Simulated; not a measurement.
# Ba3In2Br2O5, PBE: a self-consistent calculation at fixed positions

Program: an electronic-structure code (development build), plane waves with its own PAW datasets. The cell is strained, with displaced atoms. It was generated, and needn't be a real material.

## Input

Lengths are in Å, energies in eV and positions fractional. Keys for the starting density, mixing and convergence are left out.

```yaml
crystal:
  lattice:
    - [-0.01381, 4.271814, -0.051352]
    - [4.287447, -0.01381, 0.068215]
    - [1.929549, 2.285034, -12.973916]
  atoms:
    - { symbol: Ba, position: [0.502893, 0.504595, 0.002122] }
    - { symbol: Ba, position: [0.308276, 0.373498, 0.313375] }
    - { symbol: Ba, position: [0.661011, 0.65337, 0.685774] }
    - { symbol: In, position: [0.075193, 0.057535, 0.834896] }
    - { symbol: In, position: [0.920514, 0.908007, 0.166468] }
    - { symbol: Br, position: [0.201362, 0.18422, 0.595869] }
    - { symbol: Br, position: [0.792462, 0.78749, 0.409223] }
    - { symbol: O, position: [0.576835, 0.088077, 0.822936] }
    - { symbol: O, position: [0.092039, 0.571392, 0.820556] }
    - { symbol: O, position: [0.382643, 0.939058, 0.185115] }
    - { symbol: O, position: [0.921682, 0.40252, 0.178884] }
    - { symbol: O, position: [0.02494, 0.006009, 0.993769] }
kpoints:
  mp_grid: { grid: [4, 4, 2], shift: [0.5, 0.5, 0.5] }
magnetization:
  spin_polarized: false
scf:
  occupations: { method: fermi_dirac }
  lower_state_search: "off"
hamiltonian:
  pseudopotentials: { kind: paw }
  xc: pbe
basis:
  ecutwfc: 420
```

## Result

- Free energy: -37460.1963 eV per cell, -3121.6830 eV per atom (its zero depends on the PAW datasets)
- Energy extrapolated to zero smearing: -37460.1963 eV per cell
- Valence electrons: 100
- k-points at the start of the run: 16
- Spin: not polarised

Electrons near each atom are the smooth valence density's integral over a sphere (radii in Å: Ba 1.40, In 1.40, Br 1.40, O 0.95). The spheres may overlap, only waves up to 11 Å⁻¹ are summed, and the values aren't ionic charges.

| Atom | Electrons |
|---|---|
| Ba 1 | 7.31 |
| Ba 2 | 7.42 |
| Ba 3 | 7.41 |
| In 4 | 11.70 |
| In 5 | 11.61 |
| Br 6 | 6.15 |
| Br 7 | 6.15 |
| O 8 | 5.64 |
| O 9 | 5.64 |
| O 10 | 5.65 |
| O 11 | 5.64 |
| O 12 | 5.63 |

Long-wave Fourier components of the smooth valence density, as its integral over the cell times exp(-iG·r), in electrons:

| h k l | d, Å | Re | Im |
|---|---|---|---|
| 0 0 1 | 12.975 | 19.6 | 0.13 |
| 0 0 2 | 6.487 | -18.4 | 0.53 |
| 0 0 3 | 4.325 | -16.6 | 1.37 |
| 0 1 0 | 4.250 | 12.7 | 1.07 |
| 1 0 1 | 4.230 | 11.0 | -2.31 |
| 0 1 1 | 4.207 | 12.4 | 0.82 |
| 1 0 0 | 4.198 | 14.6 | -2.46 |
| 0 1 -1 | 3.890 | 4.83 | -1.67 |
| 1 0 2 | 3.866 | 2.29 | 1.01 |
| 1 0 -1 | 3.794 | 5.36 | 0.05 |
| 0 1 2 | 3.793 | 2.34 | -0.27 |
| 0 1 -2 | 3.357 | -6.62 | -0.20 |
| 1 0 3 | 3.337 | -7.45 | 0.56 |
| 1 0 -2 | 3.260 | -8.57 | 0.71 |

This state isn't known to be the ground state.
